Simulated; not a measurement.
# Se4Cm2, PBE +U: a self-consistent calculation at fixed positions

Program: an electronic-structure code (development build), plane waves with its own PAW datasets. The cell is strained, with displaced atoms. It was generated, and needn't be a real material.

## Input

Lengths are in Å, energies in eV and positions fractional. Keys for the starting density, mixing and convergence are left out.

```yaml
crystal:
  lattice:
    - [4.280493, 0.111958, -0.029331]
    - [0.111958, 4.311664, -0.032993]
    - [-0.05993, -0.067411, 8.398891]
  atoms:
    - { symbol: Se, position: [0.002505, 0.021116, 0.986834] }
    - { symbol: Se, position: [0.488712, 0.508628, 0.987112] }
    - { symbol: Se, position: [0.530601, 0.995176, 0.627913] }
    - { symbol: Se, position: [0.985243, 0.523626, 0.377799] }
    - { symbol: Cm, position: [0.561511, 0.036604, 0.253166] }
    - { symbol: Cm, position: [0.943637, 0.458835, 0.746832] }
kpoints:
  mp_grid: { grid: [4, 4, 2], shift: [0.0, 0.5, 0.0] }
magnetization:
  spin_polarized: true
scf:
  occupations: { method: fermi_dirac }
hamiltonian:
  pseudopotentials: { kind: paw }
  xc: pbe
  hubbard:
    projectors: all-electron-ortho-atomic
    sites: [{ species: Cm, l: f, u_eff: 3.33 }]
basis:
  ecutwfc: 420
```

## Result

- Free energy: -54272.4123 eV per cell, -9045.4021 eV per atom (its zero depends on the PAW datasets)
- Energy extrapolated to zero smearing: -54272.3850 eV per cell
- Valence electrons: 100
- k-points at the start of the run: 16
- Spin: collinear
- Total spin moment of the cell: about 13.8 μB

Electrons near each atom are the smooth valence density's integral over a sphere (radii in Å: Se 1.40, Cm 1.40). The spheres may overlap, only waves up to 11 Å⁻¹ are summed, and the values aren't ionic charges. The spin moments are the program's own, from other spheres that don't overlap.

| Atom | Electrons | Spin moment, μB |
|---|---|---|
| Se 1 | 14.99 | -0.04 |
| Se 2 | 14.99 | -0.05 |
| Se 3 | 15.03 | -0.09 |
| Se 4 | 15.00 | -0.09 |
| Cm 5 | 15.20 | 6.82 |
| Cm 6 | 15.30 | 6.72 |

Long-wave Fourier components of the smooth valence density, as its integral over the cell times exp(-iG·r), in electrons:

| h k l | d, Å | Re | Im |
|---|---|---|---|
| 0 0 1 | 8.398 | 8.00 | 2.88 |
| 0 1 0 | 4.307 | 0.09 | -4.84 |
| 1 0 0 | 4.276 | 0.40 | 11.8 |
| 0 0 2 | 4.199 | 0.54 | 4.21 |
| 0 1 -1 | 3.856 | -1.33 | 2.66 |
| 1 0 -1 | 3.831 | 0.09 | -8.06 |
| 0 1 1 | 3.809 | 1.55 | -7.47 |
| 1 0 1 | 3.790 | -0.88 | 0.54 |
| 1 1 0 | 3.116 | -16.2 | 0.98 |
| 0 1 -2 | 3.030 | 0.24 | 25.0 |
| 1 0 -2 | 3.016 | -0.56 | -28.9 |
| 0 1 2 | 2.984 | -2.04 | -17.1 |
| 1 0 2 | 2.976 | 1.86 | 13.0 |
| 1 -1 0 | 2.959 | -18.2 | 2.99 |

This state isn't known to be the ground state. An open f shell has many self-consistent states, and a run often ends in a higher one.
